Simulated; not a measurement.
# PdH3La, a composed functional: a self-consistent calculation at fixed positions

Program: an electronic-structure code (development build), plane waves with its own PAW datasets. The cell is a known structure type with other elements put in, at an estimated volume. It was generated, and needn't be a real material.

## Input

Lengths are in Å, energies in eV and positions fractional. Keys for the starting density, mixing and convergence are left out.

```yaml
crystal:
  lattice:
    - [3.746398, 0.0, 0.0]
    - [0.0, 3.746398, 0.0]
    - [0.0, 0.0, 3.746398]
  atoms:
    - { symbol: Pd, position: [0.0, 0.0, 0.0] }
    - { symbol: H, position: [0.5, 0.0, 0.0] }
    - { symbol: H, position: [0.0, 0.5, 0.0] }
    - { symbol: H, position: [0.0, 0.0, 0.5] }
    - { symbol: La, position: [0.5, 0.5, 0.5] }
kpoints:
  mp_grid: { grid: [5, 5, 5], shift: [0.0, 0.0, 0.0] }
magnetization:
  spin_polarized: false
scf:
  occupations: { method: tetrahedron }
  lower_state_search: "off"
hamiltonian:
  pseudopotentials: { kind: paw }
  xc: { exchange: r2scan, correlation: pbe }
basis:
  ecutwfc: 500
```

## Result

- Free energy: -13300.1671 eV per cell, -2660.0334 eV per atom (its zero depends on the PAW datasets)
- Valence electrons: 32
- k-points at the start of the run: 10
- Spin: not polarised

Electrons near each atom are the smooth valence density's integral over a sphere (radii in Å: Pd 1.40, H 0.66, La 1.40). The spheres may overlap, only waves up to 11 Å⁻¹ are summed, and the values aren't ionic charges.

| Atom | Electrons |
|---|---|
| Pd 1 | 17.68 |
| H 2 | 0.68 |
| H 3 | 0.68 |
| H 4 | 0.68 |
| La 5 | 8.24 |

Long-wave Fourier components of the smooth valence density, as its integral over the cell times exp(-iG·r), in electrons:

| h k l | d, Å | Re | Im |
|---|---|---|---|
| 0 0 1 | 3.746 | 8.87 | 0.00 |
| 0 1 0 | 3.746 | 8.87 | 0.00 |
| 1 0 0 | 3.746 | 8.87 | 0.00 |
| 0 1 1 | 2.649 | 13.0 | 0.00 |
| 0 1 -1 | 2.649 | 13.0 | 0.00 |
| 1 0 1 | 2.649 | 13.0 | 0.00 |
| 1 0 -1 | 2.649 | 13.0 | 0.00 |
| 1 1 0 | 2.649 | 13.0 | 0.00 |
| 1 -1 0 | 2.649 | 13.0 | 0.00 |
| 1 1 1 | 2.163 | 4.88 | 0.00 |
| 1 1 -1 | 2.163 | 4.88 | 0.00 |
| 1 -1 1 | 2.163 | 4.88 | 0.00 |
| 1 -1 -1 | 2.163 | 4.88 | 0.00 |
| 0 0 2 | 1.873 | 8.87 | 0.00 |

This state isn't known to be the ground state.
